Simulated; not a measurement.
# Cu5Sr2O9, PBE +U: a self-consistent calculation at fixed positions

Program: an electronic-structure code (development build), plane waves with its own PAW datasets. The cell is a known structure type with other elements put in, at an estimated volume. It was generated, and needn't be a real material.

## Input

Lengths are in Å, energies in eV and positions fractional. Keys for the starting density, mixing and convergence are left out.

```yaml
crystal:
  lattice:
    - [4.0226174, 0.0, 0.0]
    - [0.0, 4.0226174, 0.0]
    - [0.0, 0.0, 11.69721333]
  atoms:
    - { symbol: Cu, position: [0.0, 0.5, 0.5], spin: 1.0 }
    - { symbol: Cu, position: [0.5, 0.0, 0.5], spin: -1.0 }
    - { symbol: Cu, position: [0.5, 0.5, 0.328], spin: 1.0 }
    - { symbol: Cu, position: [0.5, 0.5, 0.672], spin: -1.0 }
    - { symbol: Cu, position: [0.5, 0.5, 0.0], spin: 1.0 }
    - { symbol: Sr, position: [0.0, 0.0, 0.1694], spin: 0.0 }
    - { symbol: Sr, position: [0.0, 0.0, 0.8306], spin: 0.0 }
    - { symbol: O, position: [0.5, 0.0, 0.0], spin: 0.0 }
    - { symbol: O, position: [0.0, 0.5, 0.0], spin: 0.0 }
    - { symbol: O, position: [0.5, 0.5, 0.165], spin: 0.0 }
    - { symbol: O, position: [0.5, 0.5, 0.835], spin: 0.0 }
    - { symbol: O, position: [0.5, 0.0, 0.329], spin: 0.0 }
    - { symbol: O, position: [0.0, 0.5, 0.329], spin: 0.0 }
    - { symbol: O, position: [0.5, 0.0, 0.671], spin: 0.0 }
    - { symbol: O, position: [0.0, 0.5, 0.671], spin: 0.0 }
    - { symbol: O, position: [0.0, 0.0, 0.5], spin: 0.0 }
kpoints:
  mp_grid: { grid: [5, 5, 2], shift: [0.5, 0.5, 0.5] }
magnetization:
  spin_polarized: true
scf:
  occupations: { method: fermi_dirac }
hamiltonian:
  pseudopotentials: { kind: paw }
  xc: pbe
  hubbard:
    projectors: all-electron-ortho-atomic
    sites:
      - { species: Cu, l: d, u_eff: 3.09 }
      - { species: O, l: p, u_eff: 6.81 }
basis:
  ecutwfc: 420
```

## Result

- Free energy: -45288.8907 eV per cell, -2830.5557 eV per atom (its zero depends on the PAW datasets)
- Energy extrapolated to zero smearing: -45288.8370 eV per cell
- Valence electrons: 169
- k-points at the start of the run: 25 (the crystal's symmetry wasn't imposed)
- Spin: collinear
- Total spin moment of the cell: about 6.2 μB

Electrons near each atom are the smooth valence density's integral over a sphere (radii in Å: Cu 1.40, Sr 1.40, O 0.95). The spheres may overlap, only waves up to 11 Å⁻¹ are summed, and the values aren't ionic charges. The spin moments are the program's own, from other spheres that don't overlap.

| Atom | Electrons | Spin moment, μB |
|---|---|---|
| Cu 1 | 18.74 | 0.50 |
| Cu 2 | 18.74 | 0.50 |
| Cu 3 | 18.98 | 0.06 |
| Cu 4 | 19.03 | 0.64 |
| Cu 5 | 19.23 | 0.56 |
| Sr 6 | 7.95 | 0.01 |
| Sr 7 | 7.95 | 0.01 |
| O 8 | 5.50 | 0.88 |
| O 9 | 5.63 | 0.47 |
| O 10 | 5.63 | -0.41 |
| O 11 | 5.55 | 0.82 |
| O 12 | 5.68 | 0.11 |
| O 13 | 5.67 | 0.12 |
| O 14 | 5.71 | 0.28 |
| O 15 | 5.71 | 0.28 |
| O 16 | 5.48 | 0.98 |

Long-wave Fourier components of the smooth valence density, as its integral over the cell times exp(-iG·r), in electrons:

| h k l | d, Å | Re | Im |
|---|---|---|---|
| 0 0 1 | 11.697 | -26.4 | -0.06 |
| 0 0 2 | 5.849 | 23.4 | -0.21 |
| 0 1 0 | 4.023 | -41.0 | 0.00 |
| 1 0 0 | 4.023 | -40.7 | 0.00 |
| 0 0 3 | 3.899 | 19.6 | -0.01 |
| 0 1 1 | 3.804 | -5.44 | 0.12 |
| 0 1 -1 | 3.804 | -5.44 | -0.12 |
| 1 0 1 | 3.804 | -5.02 | 0.00 |
| 1 0 -1 | 3.804 | -5.03 | 0.00 |
| 0 1 2 | 3.314 | 5.11 | 0.15 |
| 0 1 -2 | 3.314 | 5.11 | -0.15 |
| 1 0 2 | 3.314 | 5.52 | 0.03 |
| 1 0 -2 | 3.314 | 5.52 | -0.03 |
| 0 0 4 | 2.924 | 29.4 | 0.33 |

This state isn't known to be the ground state.
